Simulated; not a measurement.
# TlCaGe2S8K2, PBE: a self-consistent calculation at fixed positions

Program: an electronic-structure code (development build), plane waves with its own PAW datasets. The cell is a crystal's, with a point defect. It was generated, and needn't be a real material.

## Input

Lengths are in Å, energies in eV and positions fractional. Keys for the starting density, mixing and convergence are left out.

```yaml
crystal:
  lattice:
    - [6.365773, 0.051326, -0.129896]
    - [0.052706, 6.572015, -0.012986]
    - [-2.784827, -0.037153, 8.294898]
  atoms:
    - { symbol: Tl, position: [0.202984, 0.16331, 0.552981] }
    - { symbol: Ca, position: [0.816743, 0.624618, 0.473371] }
    - { symbol: Ge, position: [0.189404, 0.583419, 0.302333] }
    - { symbol: Ge, position: [0.767795, 0.093103, 0.698227] }
    - { symbol: S, position: [0.000393, 0.869609, 0.289754] }
    - { symbol: S, position: [0.010079, 0.362406, 0.731297] }
    - { symbol: S, position: [0.002216, 0.862758, 0.728186] }
    - { symbol: S, position: [0.950771, 0.370484, 0.279908] }
    - { symbol: S, position: [0.566826, 0.108258, 0.856187] }
    - { symbol: S, position: [0.41251, 0.623166, 0.179538] }
    - { symbol: S, position: [0.544448, 0.035157, 0.429824] }
    - { symbol: S, position: [0.447222, 0.534823, 0.601136] }
    - { symbol: K, position: [0.259616, 0.157063, 0.069773] }
    - { symbol: K, position: [0.726431, 0.632941, 0.920725] }
kpoints:
  mp_grid: { grid: [3, 3, 3], shift: [0.0, 0.5, 0.0] }
magnetization:
  spin_polarized: false
scf:
  occupations: { method: fermi_dirac }
  lower_state_search: "off"
hamiltonian:
  pseudopotentials: { kind: paw }
  xc: pbe
basis:
  ecutwfc: 420
```

## Result

- Free energy: -32151.0823 eV per cell, -2296.5059 eV per atom (its zero depends on the PAW datasets)
- Energy extrapolated to zero smearing: -32150.9644 eV per cell
- Valence electrons: 117
- k-points at the start of the run: 14
- Spin: not polarised

Electrons near each atom are the smooth valence density's integral over a sphere (radii in Å: Tl 1.40, Ca 1.40, Ge 1.40, S 1.32, K 1.40). The spheres may overlap, only waves up to 11 Å⁻¹ are summed, and the values aren't ionic charges.

| Atom | Electrons |
|---|---|
| Tl 1 | 11.13 |
| Ca 2 | 8.53 |
| Ge 3 | 13.65 |
| Ge 4 | 13.49 |
| S 5 | 5.32 |
| S 6 | 5.31 |
| S 7 | 5.51 |
| S 8 | 5.53 |
| S 9 | 5.31 |
| S 10 | 5.42 |
| S 11 | 5.19 |
| S 12 | 5.18 |
| K 13 | 7.84 |
| K 14 | 7.86 |

Long-wave Fourier components of the smooth valence density, as its integral over the cell times exp(-iG·r), in electrons:

| h k l | d, Å | Re | Im |
|---|---|---|---|
| 0 0 1 | 8.236 | -21.2 | 3.24 |
| 0 1 0 | 6.571 | -1.30 | -4.37 |
| 1 0 0 | 5.993 | 12.2 | -1.74 |
| 1 0 -1 | 5.881 | 15.6 | 4.76 |
| 0 1 -1 | 5.145 | -14.6 | -17.6 |
| 0 1 1 | 5.128 | 14.9 | 20.8 |
| 1 1 0 | 4.459 | -10.3 | 6.80 |
| 1 1 -1 | 4.418 | -0.12 | -7.63 |
| 1 -1 0 | 4.397 | 4.08 | 4.90 |
| 1 -1 -1 | 4.348 | 2.79 | -11.0 |
| 1 0 1 | 4.216 | -30.8 | -1.40 |
| 0 0 2 | 4.118 | -11.0 | -1.34 |
| 1 0 -2 | 4.101 | -5.10 | -3.15 |
| 1 1 1 | 3.562 | 2.21 | -2.07 |

This state isn't known to be the ground state.
